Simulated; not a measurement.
# Nd2Cr2As2O2, PBE +U: a self-consistent calculation at fixed positions

Program: an electronic-structure code (development build), plane waves with its own PAW datasets. The cell matches entry 4336804 of the Crystallography Open Database, at 0.984 times its volume per atom.

## Input

Lengths are in Å, energies in eV and positions fractional. Keys for the starting density, mixing and convergence are left out.

```yaml
crystal:
  lattice:
    - [3.94806393, 0.0, 0.0]
    - [0.0, 3.94806393, 0.0]
    - [0.0, 0.0, 8.82695603]
  atoms:
    - { symbol: Nd, position: [0.25, 0.25, 0.1346], spin: 3.0 }
    - { symbol: Nd, position: [0.75, 0.75, 0.8654], spin: -3.0 }
    - { symbol: Cr, position: [0.75, 0.25, 0.5], spin: 3.0 }
    - { symbol: Cr, position: [0.25, 0.75, 0.5], spin: -3.0 }
    - { symbol: As, position: [0.25, 0.25, 0.6688] }
    - { symbol: As, position: [0.75, 0.75, 0.3312] }
    - { symbol: O, position: [0.75, 0.25, 0.0] }
    - { symbol: O, position: [0.25, 0.75, 0.0] }
kpoints:
  mp_grid: { grid: [5, 5, 2], shift: [0.0, 0.0, 0.5] }
magnetization:
  spin_polarized: true
scf:
  occupations: { method: fermi_dirac }
hamiltonian:
  pseudopotentials: { kind: paw }
  xc: pbe
  hubbard:
    projectors: all-electron-ortho-atomic
    sites:
      - { species: Cr, l: d, u_eff: 3.08 }
      - { species: Nd, l: f, u_eff: 6.13 }
basis:
  ecutwfc: 420
```

## Result

- Free energy: -32267.7179 eV per cell, -4033.4647 eV per atom (its zero depends on the PAW datasets)
- Energy extrapolated to zero smearing: -32267.6712 eV per cell
- Valence electrons: 98
- k-points at the start of the run: 25 (the crystal's symmetry wasn't imposed)
- Spin: collinear
- Total spin moment of the cell: about 0.0 μB

Electrons near each atom are the smooth valence density's integral over a sphere (radii in Å: Nd 1.40, Cr 1.40, As 1.40, O 0.95). The spheres may overlap, only waves up to 11 Å⁻¹ are summed, and the values aren't ionic charges. The spin moments are the program's own, from other spheres that don't overlap.

| Atom | Electrons | Spin moment, μB |
|---|---|---|
| Nd 1 | 11.58 | 2.87 |
| Nd 2 | 11.58 | -2.87 |
| Cr 3 | 13.47 | 3.32 |
| Cr 4 | 13.47 | -3.32 |
| As 5 | 14.39 | 0.01 |
| As 6 | 14.39 | -0.01 |
| O 7 | 5.75 | -0.01 |
| O 8 | 5.75 | 0.01 |

Long-wave Fourier components of the smooth valence density, as its integral over the cell times exp(-iG·r), in electrons:

| h k l | d, Å | Re | Im |
|---|---|---|---|
| 0 0 1 | 8.827 | -12.0 | 0.00 |
| 0 0 2 | 4.413 | 18.4 | 0.00 |
| 0 1 1 | 3.604 | 7.73 | 0.00 |
| 0 1 -1 | 3.604 | -7.73 | 0.00 |
| 1 0 1 | 3.604 | 7.73 | 0.00 |
| 1 0 -1 | 3.604 | -7.73 | 0.00 |
| 0 1 2 | 2.942 | -29.6 | 0.00 |
| 0 1 -2 | 2.942 | 29.6 | 0.00 |
| 1 0 2 | 2.942 | -29.6 | 0.00 |
| 1 0 -2 | 2.942 | 29.6 | 0.00 |
| 0 0 3 | 2.942 | -0.12 | 0.00 |
| 1 1 0 | 2.792 | -4.50 | 0.00 |
| 1 -1 0 | 2.792 | 4.49 | 0.00 |
| 1 1 1 | 2.662 | -7.21 | 0.00 |

This state isn't known to be the ground state. An open f shell has many self-consistent states, and a run often ends in a higher one.
